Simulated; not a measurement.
# Ir4Ga2Cd, a composed functional: a self-consistent calculation at fixed positions

Program: an electronic-structure code (development build), plane waves with its own PAW datasets. The cell is a known structure type with other elements put in, at an estimated volume. It was generated, and needn't be a real material.

## Input

Lengths are in Å, energies in eV and positions fractional. Keys for the starting density, mixing and convergence are left out.

```yaml
crystal:
  lattice:
    - [0.0, 5.140551, 0.0]
    - [5.140551, 0.0, 0.0]
    - [2.570276, 2.570276, -4.802204]
  atoms:
    - { symbol: Ir, position: [0.39, 0.38, 0.74] }
    - { symbol: Ir, position: [0.62, 0.13, 0.26] }
    - { symbol: Ir, position: [0.87, 0.88, 0.74] }
    - { symbol: Ir, position: [0.12, 0.61, 0.26] }
    - { symbol: Ga, position: [0.75, 0.25, 0.5] }
    - { symbol: Ga, position: [0.5, 0.5, 0.0] }
    - { symbol: Cd, position: [0.0, 0.0, 0.0] }
kpoints:
  mp_grid: { grid: [3, 3, 2], shift: [0, 0, 0] }
magnetization:
  spin_polarized: false
scf:
  occupations: { method: fermi_dirac }
hamiltonian:
  pseudopotentials: { kind: paw }
  xc: { preset: r2scan0, exx: 0.16 }
basis:
  ecutwfc: 500
```

## Result

The hybrid ran on the mesh above. Its free energy and density were then corrected to a 4×4×4 mesh, by adding the change that an r2SCAN run showed between the two meshes.

- Free energy: -63614.7421 eV per cell, -9087.8203 eV per atom (its zero depends on the PAW datasets)
- Valence electrons: 114
- k-points at the start of the run: 10
- Spin: not polarised

Electrons near each atom are the smooth valence density's integral over a sphere (radii in Å: Ir 1.40, Ga 1.40, Cd 1.40). The spheres may overlap, only waves up to 11 Å⁻¹ are summed, and the values aren't ionic charges.

| Atom | Electrons |
|---|---|
| Ir 1 | 16.43 |
| Ir 2 | 16.44 |
| Ir 3 | 16.43 |
| Ir 4 | 16.44 |
| Ga 5 | 14.20 |
| Ga 6 | 13.71 |
| Cd 7 | 20.09 |

Long-wave Fourier components of the smooth valence density, as its integral over the cell times exp(-iG·r), in electrons:

| h k l | d, Å | Re | Im |
|---|---|---|---|
| 0 0 1 | 4.802 | 13.4 | -0.01 |
| 0 1 0 | 4.532 | 4.43 | -12.2 |
| 1 0 0 | 4.532 | 4.44 | 12.2 |
| 1 0 1 | 4.532 | 4.44 | -12.2 |
| 0 1 1 | 4.532 | 4.44 | 12.2 |
| 1 1 1 | 3.635 | 14.9 | 0.00 |
| 1 -1 0 | 3.635 | 14.9 | 0.00 |
| 1 1 0 | 2.898 | 31.0 | 38.5 |
| 1 1 2 | 2.898 | 31.0 | -38.5 |
| 1 -1 1 | 2.898 | 31.0 | 38.5 |
| 1 -1 -1 | 2.898 | 31.0 | -38.6 |
| 0 1 -1 | 2.717 | 4.73 | 7.79 |
| 1 0 2 | 2.717 | 4.73 | 7.80 |
| 0 1 2 | 2.717 | 4.73 | -7.79 |

This state isn't known to be the ground state.
